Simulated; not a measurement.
# F12Cu2Au2, r2SCAN: a self-consistent calculation at fixed positions

Program: an electronic-structure code (development build), plane waves with its own PAW datasets. The cell is a known structure type with other elements put in, at an estimated volume. It was generated, and needn't be a real material.

## Input

Lengths are in Å, energies in eV and positions fractional. Keys for the starting density, mixing and convergence are left out.

```yaml
crystal:
  lattice:
    - [2.499359, 4.419578, 0.0]
    - [-5.087134, 0.0, 0.0]
    - [-2.430371, -1.419047, 9.478007]
  atoms:
    - { symbol: F, position: [0.3632, 0.2519, 0.1264] }
    - { symbol: F, position: [0.6368, 0.7481, 0.8736] }
    - { symbol: Cu, position: [0.0, 0.0, 0.0] }
    - { symbol: Cu, position: [0.5, 0.5, 0.5] }
    - { symbol: F, position: [0.7091, 0.9583, 0.1262] }
    - { symbol: F, position: [0.2909, 0.0417, 0.8738] }
    - { symbol: F, position: [0.4627, 0.8554, 0.3741] }
    - { symbol: F, position: [0.5373, 0.1446, 0.6259] }
    - { symbol: F, position: [0.999, 0.5848, 0.1287] }
    - { symbol: F, position: [0.001, 0.4152, 0.8713] }
    - { symbol: F, position: [0.0893, 0.196, 0.3709] }
    - { symbol: F, position: [0.9107, 0.804, 0.6291] }
    - { symbol: F, position: [0.7561, 0.4943, 0.3735] }
    - { symbol: F, position: [0.2439, 0.5057, 0.6265] }
    - { symbol: Au, position: [0.7305, 0.2236, 0.25] }
    - { symbol: Au, position: [0.2695, 0.7764, 0.75] }
kpoints:
  mp_grid: { grid: [4, 4, 2], shift: [0.0, 0.5, 0.5] }
magnetization:
  spin_polarized: false
scf:
  occupations: { method: cold, width: 0.1565 }
  lower_state_search: "off"
hamiltonian:
  pseudopotentials: { kind: paw }
  xc: r2scan
basis:
  ecutwfc: 500
```

## Result

- Free energy: -49292.4311 eV per cell, -3080.7769 eV per atom (its zero depends on the PAW datasets)
- Energy extrapolated to zero smearing: -49292.4311 eV per cell
- Valence electrons: 160
- k-points at the start of the run: 16
- Spin: not polarised

Electrons near each atom are the smooth valence density's integral over a sphere (radii in Å: F 0.96, Cu 1.40, Au 1.40). The spheres may overlap, only waves up to 11 Å⁻¹ are summed, and the values aren't ionic charges.

| Atom | Electrons |
|---|---|
| F 1 | 6.69 |
| F 2 | 6.69 |
| Cu 3 | 18.38 |
| Cu 4 | 18.40 |
| F 5 | 6.69 |
| F 6 | 6.69 |
| F 7 | 6.69 |
| F 8 | 6.69 |
| F 9 | 6.68 |
| F 10 | 6.68 |
| F 11 | 6.68 |
| F 12 | 6.68 |
| F 13 | 6.69 |
| F 14 | 6.69 |
| Au 15 | 18.14 |
| Au 16 | 18.14 |

Long-wave Fourier components of the smooth valence density, as its integral over the cell times exp(-iG·r), in electrons:

| h k l | d, Å | Re | Im |
|---|---|---|---|
| 0 0 2 | 4.739 | 1.17 | 0.00 |
| 0 1 0 | 4.379 | 5.25 | 0.00 |
| 1 0 0 | 4.371 | -3.43 | 0.00 |
| 1 -1 -1 | 4.330 | -1.95 | 0.00 |
| 0 1 1 | 4.220 | 1.80 | 0.00 |
| 1 0 -1 | 4.213 | 1.77 | 0.00 |
| 1 -1 0 | 4.208 | 1.93 | 0.00 |
| 0 1 -1 | 3.769 | 62.5 | 0.00 |
| 1 0 1 | 3.763 | 62.9 | 0.00 |
| 1 -1 -2 | 3.715 | 62.2 | 0.00 |
| 1 -1 1 | 3.495 | 1.96 | 0.00 |
| 0 1 2 | 3.483 | -4.47 | 0.00 |
| 1 0 -2 | 3.480 | 2.57 | 0.00 |
| 0 0 3 | 3.159 | 0.03 | 0.00 |

This state isn't known to be the ground state.
